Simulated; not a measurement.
# Co3Se2Ge2, PBE +U: a self-consistent calculation at fixed positions

Program: an electronic-structure code (development build), plane waves with its own PAW datasets. The cell is a known structure type with other elements put in, then strained and with its atoms displaced. It was generated, and needn't be a real material.

## Input

Lengths are in Å, energies in eV and positions fractional. Keys for the starting density, mixing and convergence are left out.

```yaml
crystal:
  lattice:
    - [2.756626, 4.620947, -0.031376]
    - [-2.534654, 4.492791, -0.019698]
    - [-0.08353, -3.061994, 4.454801]
  atoms:
    - { symbol: Co, position: [0.990884, 0.996203, 0.491779], spin: 3, spin_axis: [1.0, 0.0, 0.0] }
    - { symbol: Co, position: [0.512812, 0.99128, 0.511568], spin: 3, spin_axis: [-0.5, 0.86602, 0.0] }
    - { symbol: Co, position: [0.010379, 0.494244, 0.501544], spin: 3, spin_axis: [-0.49999, -0.86603, 0.0] }
    - { symbol: Se, position: [0.276964, 0.298036, 0.846011] }
    - { symbol: Se, position: [0.703049, 0.720957, 0.14119] }
    - { symbol: Ge, position: [0.501918, 0.491469, 0.490974] }
    - { symbol: Ge, position: [0.000786, 0.009274, 0.021927] }
kpoints:
  mp_grid: { grid: [4, 4, 4], shift: [0.5, 0.0, 0.0] }
magnetization:
  noncollinear: true
  spin_orbit: false
scf:
  occupations: { method: fermi_dirac }
hamiltonian:
  pseudopotentials: { kind: paw }
  xc: pbe
  hubbard:
    projectors: all-electron-ortho-atomic
    sites: [{ species: Co, l: d, u_eff: 1.35 }]
basis:
  ecutwfc: 420
```

## Result

- Free energy: -34903.7243 eV per cell, -4986.2463 eV per atom (its zero depends on the PAW datasets)
- Energy extrapolated to zero smearing: -34903.6639 eV per cell
- Valence electrons: 111
- k-points at the start of the run: 64
- Spin: spinor wavefunctions
- Total spin moment of the cell: about (0.0, 1.0, 0.0) μB

Electrons near each atom are the smooth valence density's integral over a sphere (radii in Å: Co 1.39, Se 1.40, Ge 1.40). The spheres may overlap, only waves up to 11 Å⁻¹ are summed, and the values aren't ionic charges. The spin moments are the program's own, under a smooth weight round each atom that overlaps its neighbours', so an atom can show some of a neighbour's spin and they needn't add up to the total.

| Atom | Electrons | Spin moment (x, y, z), μB |
|---|---|---|
| Co 1 | 17.21 | -0.01, 0.37, 0.00 |
| Co 2 | 17.17 | -0.01, 0.51, 0.00 |
| Co 3 | 17.36 | 0.00, 0.20, 0.00 |
| Se 4 | 15.57 | 0.00, 0.01, 0.00 |
| Se 5 | 15.48 | 0.00, 0.01, 0.00 |
| Ge 6 | 12.81 | 0.00, -0.02, 0.00 |
| Ge 7 | 12.74 | 0.00, -0.02, 0.00 |

Eigenvalues of the Hubbard occupation matrices (spin and orbital together):

- Co 1 3d: 0.58 0.65 0.70 0.78 0.82 0.85 0.87 0.89 0.93 0.94
- Co 2 3d: 0.57 0.62 0.72 0.76 0.86 0.86 0.87 0.90 0.93 0.94
- Co 3 3d: 0.61 0.68 0.68 0.79 0.80 0.83 0.88 0.89 0.94 0.94

Long-wave Fourier components of the smooth valence density, as its integral over the cell times exp(-iG·r), in electrons:

| h k l | d, Å | Re | Im |
|---|---|---|---|
| 0 0 1 | 4.438 | -28.4 | -1.14 |
| 1 0 0 | 4.395 | 8.63 | 0.77 |
| 1 1 -1 | 4.322 | 10.2 | 1.16 |
| 0 1 0 | 4.242 | 8.29 | -0.28 |
| 1 0 -1 | 3.840 | -15.2 | 0.78 |
| 1 1 0 | 3.739 | -14.3 | 1.59 |
| 0 1 -1 | 3.719 | -14.8 | 2.32 |
| 1 1 -2 | 2.701 | 19.8 | -1.43 |
| 1 0 1 | 2.699 | 18.8 | -1.78 |
| 2 1 -1 | 2.689 | 26.1 | -0.75 |
| 0 1 1 | 2.669 | 18.5 | -1.37 |
| 1 -1 0 | 2.643 | 25.8 | 5.54 |
| 1 2 -1 | 2.579 | 25.2 | -1.05 |
| 1 0 -2 | 2.322 | -5.13 | 1.79 |

This state isn't known to be the ground state.
